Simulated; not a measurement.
# PtHf, r2SCAN: a self-consistent calculation at fixed positions

Program: an electronic-structure code (development build), plane waves with its own PAW datasets. The cell is a known structure type with other elements put in, at an estimated volume. It was generated, and needn't be a real material.

## Input

Lengths are in Å, energies in eV and positions fractional. Keys for the starting density, mixing and convergence are left out.

```yaml
crystal:
  lattice:
    - [3.237503, 0.0, 0.0]
    - [0.0, 3.237503, 0.0]
    - [0.0, 0.0, 3.237503]
  atoms:
    - { symbol: Pt, position: [0.5, 0.5, 0.5] }
    - { symbol: Hf, position: [0.0, 0.0, 0.0] }
kpoints:
  mp_grid: { grid: [6, 6, 6], shift: [0.5, 0.5, 0.5] }
magnetization:
  spin_polarized: false
scf:
  occupations: { method: fermi_dirac, width: 0.0861 }
  lower_state_search: "off"
hamiltonian:
  pseudopotentials: { kind: paw }
  xc: r2scan
basis:
  ecutwfc: 500
```

## Result

- Free energy: -28271.8106 eV per cell, -14135.9053 eV per atom (its zero depends on the PAW datasets)
- Energy extrapolated to zero smearing: -28271.7993 eV per cell
- Valence electrons: 44
- k-points at the start of the run: 10
- Spin: not polarised

Electrons near each atom are the smooth valence density's integral over a sphere (radii in Å: Pt 1.40, Hf 1.40). The spheres may overlap, only waves up to 11 Å⁻¹ are summed, and the values aren't ionic charges.

| Atom | Electrons |
|---|---|
| Pt 1 | 17.31 |
| Hf 2 | 24.10 |

Long-wave Fourier components of the smooth valence density, as its integral over the cell times exp(-iG·r), in electrons:

| h k l | d, Å | Re | Im |
|---|---|---|---|
| 0 0 1 | 3.237 | 6.55 | 0.00 |
| 0 1 0 | 3.237 | 6.55 | 0.00 |
| 1 0 0 | 3.237 | 6.55 | 0.00 |
| 0 1 1 | 2.289 | 21.9 | 0.00 |
| 0 1 -1 | 2.289 | 21.9 | 0.00 |
| 1 0 1 | 2.289 | 21.9 | 0.00 |
| 1 0 -1 | 2.289 | 21.9 | 0.00 |
| 1 1 0 | 2.289 | 21.9 | 0.00 |
| 1 -1 0 | 2.289 | 21.9 | 0.00 |
| 1 1 1 | 1.869 | 5.68 | 0.00 |
| 1 1 -1 | 1.869 | 5.68 | 0.00 |
| 1 -1 1 | 1.869 | 5.68 | 0.00 |
| 1 -1 -1 | 1.869 | 5.68 | 0.00 |
| 0 0 2 | 1.619 | 13.1 | 0.00 |

This state isn't known to be the ground state.
